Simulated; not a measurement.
# Ni2P2Lu, a composed functional: a self-consistent calculation at fixed positions

Program: an electronic-structure code (development build), plane waves with its own PAW datasets. The cell is a known structure type with other elements put in, at an estimated volume. It was generated, and needn't be a real material.

## Input

Lengths are in Å, energies in eV and positions fractional. Keys for the starting density, mixing and convergence are left out.

```yaml
crystal:
  lattice:
    - [0.0, 3.814887, 0.0]
    - [3.814887, 0.0, 0.0]
    - [1.907443, 1.907443, -4.645121]
  atoms:
    - { symbol: Ni, position: [0.75, 0.25, 0.5] }
    - { symbol: Ni, position: [0.25, 0.75, 0.5] }
    - { symbol: P, position: [0.375, 0.375, 0.25] }
    - { symbol: P, position: [0.625, 0.625, 0.75] }
    - { symbol: Lu, position: [0.0, 0.0, 0.0] }
kpoints:
  mp_grid: { grid: [5, 5, 4], shift: [0.5, 0.5, 0.0] }
magnetization:
  spin_polarized: false
scf:
  occupations: { method: methfessel_paxton, width: 0.025 }
  lower_state_search: "off"
hamiltonian:
  pseudopotentials: { kind: paw }
  xc: { exchange: { rpbe: 0.73, pbe: 0.27 }, correlation: pbe }
basis:
  ecutwfc: 420
```

## Result

- Free energy: -27948.8669 eV per cell, -5589.7734 eV per atom (its zero depends on the PAW datasets)
- Energy extrapolated to zero smearing: -27948.8668 eV per cell
- Valence electrons: 71
- k-points at the start of the run: 33
- Spin: not polarised

Electrons near each atom are the smooth valence density's integral over a sphere (radii in Å: Ni 1.38, P 1.39, Lu 1.40). The spheres may overlap, only waves up to 11 Å⁻¹ are summed, and the values aren't ionic charges.

| Atom | Electrons |
|---|---|
| Ni 1 | 18.38 |
| Ni 2 | 18.38 |
| P 3 | 5.18 |
| P 4 | 5.18 |
| Lu 5 | 23.02 |

Long-wave Fourier components of the smooth valence density, as its integral over the cell times exp(-iG·r), in electrons:

| h k l | d, Å | Re | Im |
|---|---|---|---|
| 0 0 1 | 4.645 | -10.9 | 0.00 |
| 0 1 0 | 3.529 | 15.4 | 0.00 |
| 0 1 1 | 3.529 | 15.4 | 0.00 |
| 1 0 0 | 3.529 | 15.4 | 0.00 |
| 1 0 1 | 3.529 | 15.4 | 0.00 |
| 1 1 1 | 2.697 | -7.10 | 0.00 |
| 1 -1 0 | 2.697 | -7.09 | 0.00 |
| 0 1 2 | 2.404 | 16.1 | 0.00 |
| 0 1 -1 | 2.404 | 16.1 | 0.00 |
| 1 0 2 | 2.404 | 16.1 | 0.00 |
| 1 0 -1 | 2.404 | 16.1 | 0.00 |
| 1 1 0 | 2.333 | 38.0 | 0.00 |
| 1 1 2 | 2.333 | 38.0 | 0.00 |
| 1 -1 1 | 2.333 | 38.0 | 0.00 |

This state isn't known to be the ground state.
